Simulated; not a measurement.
# Lu4I4O4, a composed functional: a self-consistent calculation at fixed positions

Program: an electronic-structure code (development build), plane waves with its own PAW datasets. The cell is a slab in vacuum. It was generated, and needn't be a real material.

## Input

Lengths are in Å, energies in eV and positions fractional. Keys for the starting density, mixing and convergence are left out.

```yaml
crystal:
  lattice:
    - [3.945222, 0.0, 0.0]
    - [0.277038, -9.237227, 0.0]
    - [0.0, 0.0, 22.83022172]
  atoms:
    - { symbol: Lu, position: [0.733518, 0.376815, 0.45759181] }
    - { symbol: Lu, position: [0.74946, 0.367952, 0.62098123] }
    - { symbol: Lu, position: [0.242243, 0.619778, 0.37231351] }
    - { symbol: Lu, position: [0.249675, 0.607542, 0.53411084] }
    - { symbol: I, position: [0.248072, 0.186483, 0.37311434] }
    - { symbol: I, position: [0.224914, 0.167962, 0.53785944] }
    - { symbol: I, position: [0.749201, 0.822616, 0.45493718] }
    - { symbol: I, position: [0.739484, 0.809824, 0.62768649] }
    - { symbol: O, position: [0.75877, 0.481415, 0.37294967] }
    - { symbol: O, position: [0.743121, 0.496563, 0.53534694] }
    - { symbol: O, position: [0.25541, 0.492841, 0.45250257] }
    - { symbol: O, position: [0.199917, 0.483233, 0.6209498] }
kpoints:
  mp_grid: { grid: [5, 2, 1], shift: [0.0, 0.5, 0.0] }
magnetization:
  spin_polarized: false
scf:
  occupations: { method: fermi_dirac }
  lower_state_search: "off"
hamiltonian:
  pseudopotentials: { kind: paw }
  xc: { exchange: { b88: 0.79, slater: 0.21 }, correlation: lda }
efield:
  axis: 3
  dipole_correction: true
  amplitude: -0.099
basis:
  ecutwfc: 420
```

## Result

- Free energy: -91586.3341 eV per cell, -7632.1945 eV per atom (its zero depends on the PAW datasets)
- Energy extrapolated to zero smearing: -91586.3143 eV per cell
- Valence electrons: 192
- k-points at the start of the run: 5
- Spin: not polarised

Electrons near each atom are the smooth valence density's integral over a sphere (radii in Å: Lu 1.40, I 1.40, O 0.95). The spheres may overlap, only waves up to 11 Å⁻¹ are summed, and the values aren't ionic charges.

| Atom | Electrons |
|---|---|
| Lu 1 | 23.10 |
| Lu 2 | 22.84 |
| Lu 3 | 22.77 |
| Lu 4 | 22.97 |
| I 5 | 15.15 |
| I 6 | 15.15 |
| I 7 | 15.14 |
| I 8 | 15.12 |
| O 9 | 5.63 |
| O 10 | 5.81 |
| O 11 | 5.81 |
| O 12 | 5.67 |

Long-wave Fourier components of the smooth valence density, as the integral over the cell of the density times exp(-iG·r), in electrons:

| h k l | d, Å | Re | Im |
|---|---|---|---|
| 0 0 1 | 22.830 | -159 | -3.24 |
| 0 0 2 | 11.415 | 80.9 | 4.31 |
| 0 1 0 | 9.237 | -64.9 | -4.17 |
| 0 1 1 | 8.563 | 55.7 | 6.06 |
| 0 1 -1 | 8.563 | 53.0 | 1.74 |
| 0 0 3 | 7.610 | -1.55 | -2.86 |
| 0 1 2 | 7.181 | -31.5 | -5.31 |
| 0 1 -2 | 7.181 | -26.0 | -0.45 |
| 0 1 3 | 5.873 | 4.94 | 1.47 |
| 0 1 -3 | 5.873 | -1.09 | 0.28 |
| 0 0 4 | 5.708 | -39.1 | 0.57 |
| 0 1 4 | 4.856 | 12.3 | 3.51 |
| 0 1 -4 | 4.856 | 13.5 | 0.09 |
| 0 2 0 | 4.619 | -7.90 | 2.30 |

This state isn't known to be the ground state.
